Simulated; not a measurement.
# Si2Ag2GdZr2S2, BLYP: a self-consistent calculation at fixed positions

Program: an electronic-structure code (development build), plane waves with its own PAW datasets. The cell is a stack of two films. It was generated, and needn't be a real material.

## Input

Lengths are in Å, energies in eV and positions fractional. Keys for the starting density, mixing and convergence are left out.

```yaml
crystal:
  lattice:
    - [6.148034, -0.010388, 0.006737]
    - [-0.704869, 3.709604, 0.003377]
    - [0.00854, 0.008746, 7.809007]
  atoms:
    - { symbol: Si, position: [0.694248, 0.693699, 0.369434] }
    - { symbol: Si, position: [0.279272, 0.492102, 0.472928] }
    - { symbol: Ag, position: [0.92218, 0.347829, 0.284828] }
    - { symbol: Ag, position: [0.795007, 0.783994, 0.032128] }
    - { symbol: Gd, position: [0.334617, 0.02189, 0.170198] }
    - { symbol: Zr, position: [0.921858, 0.710706, 0.633188] }
    - { symbol: Zr, position: [0.536438, 0.218633, 0.844406] }
    - { symbol: S, position: [0.405943, 0.722752, 0.636904] }
    - { symbol: S, position: [0.03606, 0.205825, 0.836902] }
kpoints:
  mp_grid: { grid: [3, 5, 3], shift: [0.0, 0.0, 0.0] }
magnetization:
  spin_polarized: false
scf:
  occupations: { method: fermi_dirac, width: 0.1282 }
  lower_state_search: "off"
hamiltonian:
  pseudopotentials: { kind: paw }
  xc: blyp
basis:
  ecutwfc: 420
```

## Result

- Free energy: -36040.7330 eV per cell, -4004.5259 eV per atom (its zero depends on the PAW datasets)
- Energy extrapolated to zero smearing: -36040.1559 eV per cell
- Valence electrons: 100
- k-points at the start of the run: 23
- Spin: not polarised

Electrons near each atom are the smooth valence density's integral over a sphere (radii in Å: Si 1.40, Ag 1.40, Gd 1.40, Zr 1.40, S 1.32). The spheres may overlap, only waves up to 11 Å⁻¹ are summed, and the values aren't ionic charges.

| Atom | Electrons |
|---|---|
| Si 1 | 3.69 |
| Si 2 | 4.52 |
| Ag 3 | 18.38 |
| Ag 4 | 18.25 |
| Gd 5 | 15.94 |
| Zr 6 | 10.18 |
| Zr 7 | 10.13 |
| S 8 | 6.06 |
| S 9 | 5.47 |

Long-wave Fourier components of the smooth valence density, as its integral over the cell times exp(-iG·r), in electrons:

| h k l | d, Å | Re | Im |
|---|---|---|---|
| 0 0 1 | 7.809 | 13.9 | -13.0 |
| 1 0 0 | 6.038 | 10.2 | 14.0 |
| 1 0 1 | 4.783 | -7.62 | -0.28 |
| 1 0 -1 | 4.771 | -5.52 | 15.9 |
| 0 0 2 | 3.905 | -10.8 | -8.52 |
| 0 1 0 | 3.708 | 4.48 | 2.27 |
| 1 -1 0 | 3.464 | -2.10 | -11.3 |
| 0 1 1 | 3.353 | 6.74 | 0.07 |
| 0 1 -1 | 3.347 | 22.2 | 4.38 |
| 1 0 2 | 3.283 | -9.66 | 11.1 |
| 1 0 -2 | 3.275 | 2.30 | 8.36 |
| 1 -1 -1 | 3.167 | 9.18 | -18.6 |
| 1 -1 1 | 3.166 | 13.2 | 3.06 |
| 2 0 0 | 3.019 | 1.43 | 29.8 |

This state isn't known to be the ground state.
